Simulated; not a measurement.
# CrN, PBE +U: a self-consistent calculation at fixed positions

Program: an electronic-structure code (development build), plane waves with its own PAW datasets. The cell is a known structure type with other elements put in, at an estimated volume. It was generated, and needn't be a real material.

## Input

Lengths are in Å, energies in eV and positions fractional. Keys for the starting density, mixing and convergence are left out.

```yaml
crystal:
  lattice:
    - [0.0, 2.13041515, 2.13041515]
    - [2.13041515, 0.0, 2.13041515]
    - [2.13041515, 2.13041515, 0.0]
  atoms:
    - { symbol: Cr, position: [0.0, 0.0, 0.0], spin: 3.0 }
    - { symbol: "N", position: [0.5, 0.5, 0.5] }
kpoints:
  mp_grid: { grid: [7, 7, 7], shift: [0.0, 0.0, 0.0] }
magnetization:
  spin_polarized: true
scf:
  occupations: { method: fermi_dirac, width: 0.0519 }
hamiltonian:
  pseudopotentials: { kind: paw }
  xc: pbe
  hubbard:
    projectors: all-electron-ortho-atomic
    sites: [{ species: Cr, l: d, u_eff: 2.85 }]
basis:
  ecutwfc: 420
```

## Result

- Free energy: -3760.5951 eV per cell, -1880.2976 eV per atom (its zero depends on the PAW datasets)
- Energy extrapolated to zero smearing: -3760.5928 eV per cell
- Valence electrons: 19
- k-points at the start of the run: 20
- Spin: collinear
- Total spin moment of the cell: about 3.0 μB

Electrons near each atom are the smooth valence density's integral over a sphere (radii in Å: Cr 1.40, N 1.02). The spheres may overlap, only waves up to 11 Å⁻¹ are summed, and the values aren't ionic charges. The spin moments are the program's own, from other spheres that don't overlap.

| Atom | Electrons | Spin moment, μB |
|---|---|---|
| Cr 1 | 13.67 | 2.65 |
| N 2 | 4.95 | -0.12 |

Eigenvalues of the Hubbard occupation matrices (spin up; spin down):

- Cr 1 3d: 0.43 0.43 0.99 0.99 0.99; 0.09 0.09 0.09 0.24 0.24

Long-wave Fourier components of the smooth valence density, as its integral over the cell times exp(-iG·r), in electrons:

| h k l | d, Å | Re | Im |
|---|---|---|---|
| 0 0 1 | 2.460 | 5.24 | 0.00 |
| 0 1 0 | 2.460 | 5.24 | 0.00 |
| 1 0 0 | 2.460 | 5.24 | 0.00 |
| 1 1 1 | 2.460 | 5.24 | 0.00 |
| 0 1 1 | 2.130 | 9.39 | 0.00 |
| 1 0 1 | 2.130 | 9.39 | 0.00 |
| 1 1 0 | 2.130 | 9.39 | 0.00 |
| 1 2 1 | 1.506 | 5.57 | 0.00 |
| 2 1 1 | 1.506 | 5.57 | 0.00 |
| 0 1 -1 | 1.506 | 5.57 | 0.00 |
| 1 0 -1 | 1.506 | 5.57 | 0.00 |
| 1 1 2 | 1.506 | 5.57 | 0.00 |
| 1 -1 0 | 1.506 | 5.57 | 0.00 |
| 0 1 2 | 1.285 | 2.75 | 0.00 |

This state isn't known to be the ground state.
